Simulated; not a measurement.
# Sb4Te4Se2S, PBE: a self-consistent calculation at fixed positions

Program: an electronic-structure code (development build), plane waves with its own PAW datasets. The cell is a crystal's, with a point defect. It was generated, and needn't be a real material.

## Input

Lengths are in Å, energies in eV and positions fractional. Keys for the starting density, mixing and convergence are left out.

```yaml
crystal:
  lattice:
    - [6.558846, 3.75931, -0.080524]
    - [-2.162209, 3.717615, -0.003633]
    - [2.094676, 1.190219, 10.208318]
  atoms:
    - { symbol: Sb, position: [0.099834, 0.486508, 0.18104] }
    - { symbol: Sb, position: [0.602902, 0.006349, 0.19127] }
    - { symbol: Sb, position: [0.390753, 0.977342, 0.822376] }
    - { symbol: Sb, position: [0.8915, 0.488507, 0.820245] }
    - { symbol: Te, position: [0.217783, 0.990095, 0.34743] }
    - { symbol: Te, position: [0.715298, 0.511139, 0.359691] }
    - { symbol: Te, position: [0.273092, 0.50355, 0.647119] }
    - { symbol: Te, position: [0.800421, 0.996314, 0.644484] }
    - { symbol: Se, position: [0.999132, 0.008941, 0.002581] }
    - { symbol: Se, position: [0.501691, 0.478488, 0.995484] }
    - { symbol: S, position: [0.003775, 0.442013, 0.444851] }
kpoints:
  mp_grid: { grid: [3, 4, 2], shift: [0.5, 0.5, 0.0] }
magnetization:
  spin_polarized: false
scf:
  occupations: { method: fermi_dirac }
  lower_state_search: "off"
hamiltonian:
  pseudopotentials: { kind: paw }
  xc: pbe
basis:
  ecutwfc: 420
```

## Result

- Free energy: -65697.3516 eV per cell, -5972.4865 eV per atom (its zero depends on the PAW datasets)
- Energy extrapolated to zero smearing: -65697.2717 eV per cell
- Valence electrons: 162
- k-points at the start of the run: 12
- Spin: not polarised

Electrons near each atom are the smooth valence density's integral over a sphere (radii in Å: Sb 1.40, Te 1.40, Se 1.40, S 1.32). The spheres may overlap, only waves up to 11 Å⁻¹ are summed, and the values aren't ionic charges.

| Atom | Electrons |
|---|---|
| Sb 1 | 12.89 |
| Sb 2 | 12.89 |
| Sb 3 | 12.82 |
| Sb 4 | 12.86 |
| Te 5 | 14.04 |
| Te 6 | 14.03 |
| Te 7 | 14.00 |
| Te 8 | 13.99 |
| Se 9 | 14.85 |
| Se 10 | 14.84 |
| S 11 | 5.30 |

Long-wave Fourier components of the smooth valence density, as its integral over the cell times exp(-iG·r), in electrons:

| h k l | d, Å | Re | Im |
|---|---|---|---|
| 0 0 1 | 10.233 | 12.1 | -2.25 |
| 1 0 0 | 7.376 | 7.54 | -0.35 |
| 1 0 1 | 6.724 | -5.10 | -1.07 |
| 1 0 -1 | 5.444 | -5.15 | -0.50 |
| 0 0 2 | 5.117 | -14.3 | 4.48 |
| 1 0 2 | 4.716 | 1.95 | -0.27 |
| 0 1 0 | 4.301 | -3.66 | -2.39 |
| 0 1 -1 | 3.967 | 4.88 | -2.13 |
| 0 1 1 | 3.962 | 1.87 | -3.08 |
| 1 0 -2 | 3.829 | 3.53 | 3.30 |
| 2 0 1 | 3.741 | -1.72 | -1.67 |
| 1 -1 0 | 3.725 | -2.57 | 1.53 |
| 1 1 0 | 3.706 | -0.49 | -3.06 |
| 2 0 0 | 3.688 | -1.35 | 0.87 |

This state isn't known to be the ground state.
